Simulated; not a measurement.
# K2Er2S4, PBE +U: a self-consistent calculation at fixed positions

Program: an electronic-structure code (development build), plane waves with its own PAW datasets. The cell matches entry 2020014 of the Crystallography Open Database, at 0.979 times its volume per atom.

## Input

Lengths are in Å, energies in eV and positions fractional. Keys for the starting density, mixing and convergence are left out.

```yaml
crystal:
  lattice:
    - [3.96475791, 2.2890458, 14.4724237]
    - [-1.98237895, 1.1445229, 7.23621185]
    - [0.0, -2.28905573, 7.23621185]
  atoms:
    - { symbol: K, position: [0.0, 0.0, 0.0] }
    - { symbol: K, position: [0.5, 0.0, 0.0] }
    - { symbol: Er, position: [0.25, 0.5, 0.5], spin: 3.0 }
    - { symbol: Er, position: [0.75, 0.5, 0.5], spin: -3.0 }
    - { symbol: S, position: [0.117035, 0.23407, 0.23407] }
    - { symbol: S, position: [0.617035, 0.23407, 0.23407] }
    - { symbol: S, position: [0.382965, 0.76593, 0.76593] }
    - { symbol: S, position: [0.882965, 0.76593, 0.76593] }
kpoints:
  mp_grid: { grid: [3, 5, 5], shift: [0.0, 0.0, 0.0] }
magnetization:
  spin_polarized: true
scf:
  occupations: { method: fermi_dirac }
hamiltonian:
  pseudopotentials: { kind: paw }
  xc: pbe
  hubbard:
    projectors: all-electron-ortho-atomic
    sites: [{ species: Er, l: f, u_eff: 4.44 }]
total_charge: -1
basis:
  ecutwfc: 420
```

## Result

- Free energy: -30863.0775 eV per cell, -3857.8847 eV per atom (its zero depends on the PAW datasets)
- Energy extrapolated to zero smearing: -30863.0076 eV per cell
- Valence electrons: 87
- k-points at the start of the run: 24
- Spin: collinear
- Total spin moment of the cell: about 0.0 μB

Electrons near each atom are the smooth valence density's integral over a sphere (radii in Å: K 1.40, Er 1.40, S 1.32). The spheres may overlap, only waves up to 11 Å⁻¹ are summed, and the values aren't ionic charges. The spin moments are the program's own, from other spheres that don't overlap.

| Atom | Electrons | Spin moment, μB |
|---|---|---|
| K 1 | 7.91 | 0.00 |
| K 2 | 7.91 | 0.00 |
| Er 3 | 20.05 | 2.51 |
| Er 4 | 20.06 | -2.51 |
| S 5 | 5.48 | 0.00 |
| S 6 | 5.48 | 0.00 |
| S 7 | 5.48 | 0.00 |
| S 8 | 5.48 | 0.00 |

Long-wave Fourier components of the smooth valence density, as its integral over the cell times exp(-iG·r), in electrons:

| h k l | d, Å | Re | Im |
|---|---|---|---|
| 2 1 1 | 7.236 | -30.7 | 0.00 |
| 4 2 2 | 3.618 | 32.1 | 0.00 |
| 2 0 0 | 3.391 | -18.7 | 0.00 |
| 0 1 0 | 3.391 | -18.7 | 0.00 |
| 0 0 1 | 3.391 | -18.7 | 0.00 |
| 0 1 1 | 3.274 | 29.3 | 0.00 |
| 2 0 1 | 3.274 | 29.2 | 0.00 |
| 2 1 0 | 3.274 | 29.2 | 0.00 |
| 4 1 1 | 2.902 | 47.7 | 0.00 |
| 2 1 2 | 2.902 | 47.7 | 0.00 |
| 2 2 1 | 2.902 | 47.7 | 0.00 |
| 2 2 2 | 2.693 | -13.8 | 0.00 |
| 4 1 2 | 2.693 | -13.7 | 0.00 |
| 4 2 1 | 2.693 | -13.7 | 0.00 |

This state isn't known to be the ground state. An open f shell has many self-consistent states, and a run often ends in a higher one.
